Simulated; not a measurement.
# C2Se2O4Hg2, r2SCAN: a self-consistent calculation at fixed positions

Program: an electronic-structure code (development build), plane waves with its own PAW datasets. The cell is a known structure type with other elements put in, at an estimated volume, with no exact symmetry. It was generated, and needn't be a real material.

## Input

Lengths are in Å, energies in eV and positions fractional. Keys for the starting density, mixing and convergence are left out.

```yaml
crystal:
  lattice:
    - [2.88322782, 2.80521439, -0.07156997]
    - [2.84284727, -2.76435429, 0.08878377]
    - [0.80083253, 0.26213809, -8.81737494]
  atoms:
    - { symbol: C, position: [0.647166, 0.374485, 0.504089] }
    - { symbol: C, position: [0.341168, 0.613259, 0.493304] }
    - { symbol: Se, position: [0.282735, 0.276373, 0.865759] }
    - { symbol: Se, position: [0.698513, 0.709604, 0.119844] }
    - { symbol: O, position: [0.786841, 0.364994, 0.619251] }
    - { symbol: O, position: [0.69557, 0.243409, 0.387808] }
    - { symbol: O, position: [0.249129, 0.658443, 0.380349] }
    - { symbol: O, position: [0.341373, 0.764946, 0.62597] }
    - { symbol: Hg, position: [0.760287, 0.75384, 0.768225] }
    - { symbol: Hg, position: [0.222519, 0.270466, 0.215595] }
kpoints:
  mp_grid: { grid: [5, 5, 2], shift: [0.0, 0.5, 0.0] }
magnetization:
  spin_polarized: false
scf:
  occupations: { method: fermi_dirac }
  lower_state_search: "off"
hamiltonian:
  pseudopotentials: { kind: paw }
  xc: r2scan
basis:
  ecutwfc: 500
```

## Result

- Free energy: -41379.8132 eV per cell, -4137.9813 eV per atom (its zero depends on the PAW datasets)
- Energy extrapolated to zero smearing: -41379.7155 eV per cell
- Valence electrons: 104
- k-points at the start of the run: 26
- Spin: not polarised

Electrons near each atom are the smooth valence density's integral over a sphere (radii in Å: C 1.06, Se 1.40, O 0.95, Hg 1.40). The spheres may overlap, only waves up to 11 Å⁻¹ are summed, and the values aren't ionic charges.

| Atom | Electrons |
|---|---|
| C 1 | 6.31 |
| C 2 | 6.08 |
| Se 3 | 14.75 |
| Se 4 | 14.80 |
| O 5 | 6.13 |
| O 6 | 6.15 |
| O 7 | 6.26 |
| O 8 | 5.91 |
| Hg 9 | 18.60 |
| Hg 10 | 18.50 |

Long-wave Fourier components of the smooth valence density, as its integral over the cell times exp(-iG·r), in electrons:

| h k l | d, Å | Re | Im |
|---|---|---|---|
| 0 0 1 | 8.809 | 3.07 | 1.59 |
| 0 0 2 | 4.404 | -23.0 | -3.11 |
| 1 0 0 | 4.001 | -9.45 | 0.09 |
| 0 1 0 | 3.964 | -16.1 | 0.13 |
| 1 0 1 | 3.792 | -10.9 | -2.09 |
| 0 1 1 | 3.641 | -8.72 | 1.96 |
| 0 1 -1 | 3.589 | 15.8 | -3.15 |
| 1 0 -1 | 3.510 | 13.0 | -0.56 |
| 1 0 2 | 3.125 | 8.59 | 2.01 |
| 0 1 2 | 2.975 | 12.2 | 2.00 |
| 0 0 3 | 2.936 | -20.3 | -4.65 |
| 0 1 -2 | 2.919 | -16.6 | -1.79 |
| 1 1 0 | 2.852 | -24.9 | -3.28 |
| 1 0 -2 | 2.821 | -18.3 | 1.08 |

This state isn't known to be the ground state.
